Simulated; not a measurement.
# RbCd4As3, PBE: a self-consistent calculation at fixed positions

Program: an electronic-structure code (development build), plane waves with its own PAW datasets. The cell is disordered. It was generated, and needn't be a real material.

## Input

Lengths are in Å, energies in eV and positions fractional. Keys for the starting density, mixing and convergence are left out.

```yaml
crystal:
  lattice:
    - [5.403997, 1.140392, -1.550373]
    - [0.891029, 5.323291, -0.912041]
    - [0.127621, -0.978761, 8.221826]
  atoms:
    - { symbol: Rb, position: [0.133812, 0.969818, 0.127562] }
    - { symbol: Cd, position: [0.554147, 0.704199, 0.500548] }
    - { symbol: Cd, position: [0.120027, 0.332424, 0.551093] }
    - { symbol: Cd, position: [0.689893, 0.09992, 0.385989] }
    - { symbol: Cd, position: [0.615401, 0.755868, 0.882317] }
    - { symbol: As, position: [0.117636, 0.878773, 0.660185] }
    - { symbol: As, position: [0.686059, 0.189458, 0.787555] }
    - { symbol: As, position: [0.252323, 0.329665, 0.910896] }
kpoints:
  mp_grid: { grid: [4, 4, 3], shift: [0.0, 0.0, 0.0] }
magnetization:
  spin_polarized: false
scf:
  occupations: { method: fermi_dirac }
  lower_state_search: "off"
hamiltonian:
  pseudopotentials: { kind: paw }
  xc: pbe
basis:
  ecutwfc: 420
```

## Result

- Free energy: -50852.3377 eV per cell, -6356.5422 eV per atom (its zero depends on the PAW datasets)
- Energy extrapolated to zero smearing: -50852.2743 eV per cell
- Valence electrons: 134
- k-points at the start of the run: 26
- Spin: not polarised

Electrons near each atom are the smooth valence density's integral over a sphere (radii in Å: Rb 1.40, Cd 1.40, As 1.40). The spheres may overlap, only waves up to 11 Å⁻¹ are summed, and the values aren't ionic charges.

| Atom | Electrons |
|---|---|
| Rb 1 | 7.50 |
| Cd 2 | 18.67 |
| Cd 3 | 18.68 |
| Cd 4 | 18.68 |
| Cd 5 | 18.65 |
| As 6 | 13.87 |
| As 7 | 13.87 |
| As 8 | 13.80 |

Long-wave Fourier components of the smooth valence density, as its integral over the cell times exp(-iG·r), in electrons:

| h k l | d, Å | Re | Im |
|---|---|---|---|
| 0 0 1 | 7.809 | -23.6 | 33.6 |
| 1 0 0 | 5.181 | -14.2 | 6.76 |
| 0 1 0 | 4.943 | 15.3 | -4.52 |
| 1 0 -1 | 4.755 | -9.31 | -4.34 |
| 0 1 -1 | 4.593 | 0.81 | 8.16 |
| 1 1 -1 | 4.536 | -11.5 | 10.2 |
| 1 1 0 | 4.404 | -8.73 | -5.79 |
| 1 0 1 | 3.982 | 1.81 | -4.83 |
| 0 0 2 | 3.905 | 21.2 | 21.3 |
| 0 1 1 | 3.856 | -4.22 | -4.32 |
| 1 1 -2 | 3.570 | -11.1 | -4.81 |
| 1 0 -2 | 3.450 | 27.4 | 24.2 |
| 0 1 -2 | 3.397 | -24.7 | 3.63 |
| 1 1 1 | 3.385 | -0.35 | -0.20 |

This state isn't known to be the ground state.
